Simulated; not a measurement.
# ErMn2Si2, PBE with spin-orbit coupling: a self-consistent calculation at fixed positions

Program: an electronic-structure code (development build), plane waves with its own PAW datasets. The cell is a known structure type with other elements put in, at an estimated volume. It was generated, and needn't be a real material.

## Input

Lengths are in Å, energies in eV and positions fractional. Keys for the starting density, mixing and convergence are left out.

```yaml
crystal:
  lattice:
    - [0.0, 3.923758, 0.0]
    - [3.923758, 0.0, 0.0]
    - [1.961879, 1.961879, -5.147737]
  atoms:
    - { symbol: Er, position: [0.0, 0.0, 0.0], spin: 3, spin_axis: [0.0, 1.0, 0.0] }
    - { symbol: Mn, position: [0.75, 0.25, 0.5], spin: 4.5, spin_axis: [0.0, 1.0, 0.0] }
    - { symbol: Mn, position: [0.25, 0.75, 0.5], spin: 4.5, spin_axis: [0.0, 1.0, 0.0] }
    - { symbol: Si, position: [0.3799, 0.3799, 0.2402] }
    - { symbol: Si, position: [0.6201, 0.6201, 0.7598] }
kpoints:
  mp_grid: { grid: [5, 5, 4], shift: [0.5, 0.5, 0.0] }
magnetization:
  noncollinear: true
  spin_orbit: true
scf:
  occupations: { method: fermi_dirac }
hamiltonian:
  pseudopotentials: { kind: paw_fr }
  xc: pbe
basis:
  ecutwfc: 420
```

## Result

- Free energy: -21173.9479 eV per cell, -4234.7896 eV per atom (its zero depends on the PAW datasets)
- Energy extrapolated to zero smearing: -21173.8561 eV per cell
- Valence electrons: 60
- k-points at the start of the run: 51
- Spin: spinor wavefunctions
- Total spin moment of the cell: about (0.2, 2.5, -5.5) μB

Electrons near each atom are the smooth valence density's integral over a sphere (radii in Å: Er 1.40, Mn 1.40, Si 1.40). The spheres may overlap, only waves up to 11 Å⁻¹ are summed, and the values aren't ionic charges. The spin moments are the program's own, under a smooth weight round each atom that overlaps its neighbours', so an atom can show some of a neighbour's spin and they needn't add up to the total.

| Atom | Electrons | Spin moment (x, y, z), μB |
|---|---|---|
| Er 1 | 19.94 | 0.08, 0.83, -2.04 |
| Mn 2 | 14.80 | 0.07, 0.82, -1.63 |
| Mn 3 | 14.80 | 0.07, 0.82, -1.63 |
| Si 4 | 3.79 | 0.00, -0.01, 0.01 |
| Si 5 | 3.79 | 0.00, -0.01, 0.01 |

Long-wave Fourier components of the smooth valence density, as its integral over the cell times exp(-iG·r), in electrons:

| h k l | d, Å | Re | Im |
|---|---|---|---|
| 0 0 1 | 5.148 | -7.32 | 0.00 |
| 0 1 0 | 3.667 | 13.7 | 0.00 |
| 0 1 1 | 3.667 | 13.7 | 0.00 |
| 1 0 0 | 3.667 | 13.7 | 0.00 |
| 1 0 1 | 3.667 | 13.7 | 0.00 |
| 1 1 1 | 2.775 | -4.39 | 0.00 |
| 1 -1 0 | 2.775 | -4.38 | 0.00 |
| 0 1 2 | 2.583 | 13.8 | 0.00 |
| 0 1 -1 | 2.583 | 13.8 | 0.00 |
| 1 0 2 | 2.583 | 13.8 | 0.00 |
| 1 0 -1 | 2.583 | 13.8 | 0.00 |
| 0 0 2 | 2.574 | 30.2 | 0.00 |
| 1 1 0 | 2.442 | 30.3 | 0.00 |
| 1 1 2 | 2.442 | 30.3 | 0.00 |

A later search on this cell and these settings reached a state 1.1 meV per atom lower, so the state above isn't the ground state. An open f shell has many self-consistent states, and a run often ends in a higher one.
